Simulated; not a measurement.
# CaTl3, PBEsol: a self-consistent calculation at fixed positions

Program: an electronic-structure code (development build), plane waves with its own PAW datasets. The cell is strained, with displaced atoms. It was generated, and needn't be a real material.

## Input

Lengths are in Å, energies in eV and positions fractional. Keys for the starting density, mixing and convergence are left out.

```yaml
crystal:
  lattice:
    - [4.834999, 0.00539, 0.006457]
    - [0.00539, 4.754998, -0.001918]
    - [0.006457, -0.001918, 4.788127]
  atoms:
    - { symbol: Ca, position: [0.066518, 0.047078, 0.976511] }
    - { symbol: Tl, position: [0.032457, 0.496614, 0.468771] }
    - { symbol: Tl, position: [0.476181, 0.969549, 0.47714] }
    - { symbol: Tl, position: [0.434051, 0.519144, 0.026402] }
kpoints:
  mp_grid: { grid: [4, 4, 4], shift: [0.0, 0.5, 0.5] }
magnetization:
  spin_polarized: false
scf:
  occupations: { method: fermi_dirac }
  lower_state_search: "off"
hamiltonian:
  pseudopotentials: { kind: paw }
  xc: pbesol
basis:
  ecutwfc: 420
```

## Result

- Free energy: -35681.0594 eV per cell, -8920.2649 eV per atom (its zero depends on the PAW datasets)
- Energy extrapolated to zero smearing: -35681.0017 eV per cell
- Valence electrons: 49
- k-points at the start of the run: 32
- Spin: not polarised

Electrons near each atom are the smooth valence density's integral over a sphere (radii in Å: Ca 1.40, Tl 1.40). The spheres may overlap, only waves up to 11 Å⁻¹ are summed, and the values aren't ionic charges.

| Atom | Electrons |
|---|---|
| Ca 1 | 8.50 |
| Tl 2 | 11.34 |
| Tl 3 | 11.33 |
| Tl 4 | 11.38 |

Long-wave Fourier components of the smooth valence density, as its integral over the cell times exp(-iG·r), in electrons:

| h k l | d, Å | Re | Im |
|---|---|---|---|
| 1 0 0 | 4.835 | -2.27 | -10.6 |
| 0 0 1 | 4.788 | -2.29 | -3.85 |
| 0 1 0 | 4.755 | -2.79 | 0.62 |
| 1 0 1 | 3.407 | -2.02 | -1.31 |
| 1 0 -1 | 3.398 | -0.76 | -4.50 |
| 1 1 0 | 3.394 | -2.99 | -2.98 |
| 1 -1 0 | 3.386 | -2.61 | 5.23 |
| 0 1 -1 | 3.375 | -2.38 | -4.67 |
| 0 1 1 | 3.373 | -1.19 | 0.40 |
| 1 1 1 | 2.771 | 22.4 | 1.05 |
| 1 -1 1 | 2.768 | 23.5 | 2.85 |
| 1 1 -1 | 2.767 | 20.9 | -2.22 |
| 1 -1 -1 | 2.762 | 21.6 | -1.06 |
| 2 0 0 | 2.417 | 16.3 | -0.09 |

This state isn't known to be the ground state.
